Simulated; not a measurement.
# Sc4Ru4, HSE06: a self-consistent calculation at fixed positions

Program: an electronic-structure code (development build), plane waves with its own PAW datasets. The cell is strained, with displaced atoms. It was generated, and needn't be a real material.

## Input

Lengths are in Å, energies in eV and positions fractional. Keys for the starting density, mixing and convergence are left out.

```yaml
crystal:
  lattice:
    - [6.336253, 3.165581, -0.012201]
    - [-0.011505, 6.354171, -0.024861]
    - [0.000115, -0.01243, 3.170085]
  atoms:
    - { symbol: Sc, position: [0.256466, 0.11612, 0.476864] }
    - { symbol: Sc, position: [0.276411, 0.605591, 0.51534] }
    - { symbol: Sc, position: [0.73638, 0.367525, 0.448066] }
    - { symbol: Sc, position: [0.748022, 0.867014, 0.442839] }
    - { symbol: Ru, position: [0.009328, 0.000175, 0.035957] }
    - { symbol: Ru, position: [0.00145, 0.481497, 0.002111] }
    - { symbol: Ru, position: [0.481818, 0.269368, 0.95215] }
    - { symbol: Ru, position: [0.482046, 0.754332, 0.004168] }
kpoints:
  mp_grid: { grid: [2, 2, 4], shift: [0, 0, 0] }
magnetization:
  spin_polarized: false
scf:
  occupations: { method: fermi_dirac }
hamiltonian:
  pseudopotentials: { kind: paw }
  xc: hse06
basis:
  ecutwfc: 420
```

## Result

The hybrid ran on the mesh above. Its free energy and density were then corrected to a 3×3×6 mesh, by adding the change that a PBE run showed between the two meshes.

- Free energy: -32069.5853 eV per cell, -4008.6982 eV per atom (its zero depends on the PAW datasets)
- Valence electrons: 108
- k-points at the start of the run: 12
- Spin: not polarised

Electrons near each atom are the smooth valence density's integral over a sphere (radii in Å: Sc 1.40, Ru 1.40). The spheres may overlap, only waves up to 11 Å⁻¹ are summed, and the values aren't ionic charges.

| Atom | Electrons |
|---|---|
| Sc 1 | 9.97 |
| Sc 2 | 10.05 |
| Sc 3 | 9.88 |
| Sc 4 | 9.72 |
| Ru 5 | 15.26 |
| Ru 6 | 15.23 |
| Ru 7 | 15.42 |
| Ru 8 | 15.39 |

Long-wave Fourier components of the smooth valence density, as its integral over the cell times exp(-iG·r), in electrons:

| h k l | d, Å | Re | Im |
|---|---|---|---|
| 1 0 0 | 6.342 | -2.72 | -4.11 |
| 0 1 0 | 5.689 | -1.65 | -1.98 |
| 1 1 0 | 5.673 | 2.15 | -2.17 |
| 1 -1 0 | 3.526 | 2.64 | 1.33 |
| 2 1 0 | 3.514 | -2.88 | -2.76 |
| 1 2 0 | 3.177 | 14.2 | -2.03 |
| 2 0 0 | 3.171 | 14.2 | 4.68 |
| 0 0 1 | 3.170 | 14.5 | -4.48 |
| 0 2 0 | 2.845 | 0.99 | 4.96 |
| 2 2 0 | 2.836 | 2.52 | -0.27 |
| 1 0 1 | 2.836 | 5.94 | -6.61 |
| 1 0 -1 | 2.836 | -1.81 | 2.49 |
| 0 1 -1 | 2.777 | -2.72 | 3.16 |
| 1 1 -1 | 2.776 | 3.91 | -1.04 |

This state isn't known to be the ground state.
